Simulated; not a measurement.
# Se4CrNb2, a composed functional +U: a self-consistent calculation at fixed positions

Program: an electronic-structure code (development build), plane waves with its own PAW datasets. The cell is strained, with displaced atoms. It was generated, and needn't be a real material.

## Input

Lengths are in Å, energies in eV and positions fractional. Keys for the starting density, mixing and convergence are left out.

```yaml
crystal:
  lattice:
    - [0.00181, 3.457465, -0.020656]
    - [3.805684, -1.759272, 5.430832]
    - [3.092659, 0.034187, -5.550806]
  atoms:
    - { symbol: Se, position: [0.552671, 0.247218, 0.996068] }
    - { symbol: Se, position: [0.301095, 0.656016, 0.939234] }
    - { symbol: Cr, position: [0.000903, 0.002083, 0.977109] }
    - { symbol: Se, position: [0.906746, 0.822134, 0.495191] }
    - { symbol: Se, position: [0.081433, 0.231, 0.448838] }
    - { symbol: Nb, position: [0.217477, 0.497992, 0.298787] }
    - { symbol: Nb, position: [0.720257, 0.486712, 0.686561] }
kpoints:
  mp_grid: { grid: [5, 3, 3], shift: [0.0, 0.0, 0.5] }
magnetization:
  spin_polarized: false
scf:
  occupations: { method: fermi_dirac }
  lower_state_search: "off"
hamiltonian:
  pseudopotentials: { kind: paw }
  xc: { exchange: r2scan, correlation: pbe }
  hubbard:
    projectors: all-electron-ortho-atomic
    sites:
      - { species: Cr, l: d, u_eff: 4.74 }
      - { species: Nb, l: d, u_eff: 1.13 }
basis:
  ecutwfc: 500
```

## Result

- Free energy: -34414.5610 eV per cell, -4916.3659 eV per atom (its zero depends on the PAW datasets)
- Energy extrapolated to zero smearing: -34414.5287 eV per cell
- Valence electrons: 104
- k-points at the start of the run: 23
- Spin: not polarised

Electrons near each atom are the smooth valence density's integral over a sphere (radii in Å: Se 1.40, Cr 1.40, Nb 1.40). The spheres may overlap, only waves up to 11 Å⁻¹ are summed, and the values aren't ionic charges.

| Atom | Electrons |
|---|---|
| Se 1 | 15.58 |
| Se 2 | 15.65 |
| Cr 3 | 13.37 |
| Se 4 | 15.16 |
| Se 5 | 15.62 |
| Nb 6 | 11.55 |
| Nb 7 | 11.84 |

Eigenvalues of the Hubbard occupation matrices (for one spin):

- Cr 3 3d: 0.12 0.17 0.25 0.97 0.98
- Nb 6 4d: 0.33 0.37 0.40 0.49 0.52
- Nb 7 4d: 0.29 0.32 0.44 0.53 0.61

Long-wave Fourier components of the smooth valence density, as its integral over the cell times exp(-iG·r), in electrons:

| h k l | d, Å | Re | Im |
|---|---|---|---|
| 0 1 0 | 5.963 | -8.82 | -4.95 |
| 0 0 1 | 5.721 | 4.43 | 2.19 |
| 0 1 -1 | 5.491 | 11.8 | -0.89 |
| 0 1 1 | 3.447 | -3.19 | -3.45 |
| 1 -1 0 | 3.325 | 15.0 | 1.69 |
| 1 0 0 | 3.316 | 15.1 | -6.59 |
| 0 2 -1 | 3.297 | 4.29 | -20.7 |
| 0 1 -2 | 3.173 | 21.9 | -3.49 |
| 1 -1 1 | 3.050 | -3.76 | -6.21 |
| 1 0 -1 | 3.022 | -12.2 | -1.76 |
| 0 2 0 | 2.982 | -9.68 | -3.46 |
| 0 0 2 | 2.860 | 36.2 | 16.5 |
| 0 2 -2 | 2.746 | -36.3 | 5.60 |
| 1 0 1 | 2.737 | -29.9 | -12.7 |

This state isn't known to be the ground state.
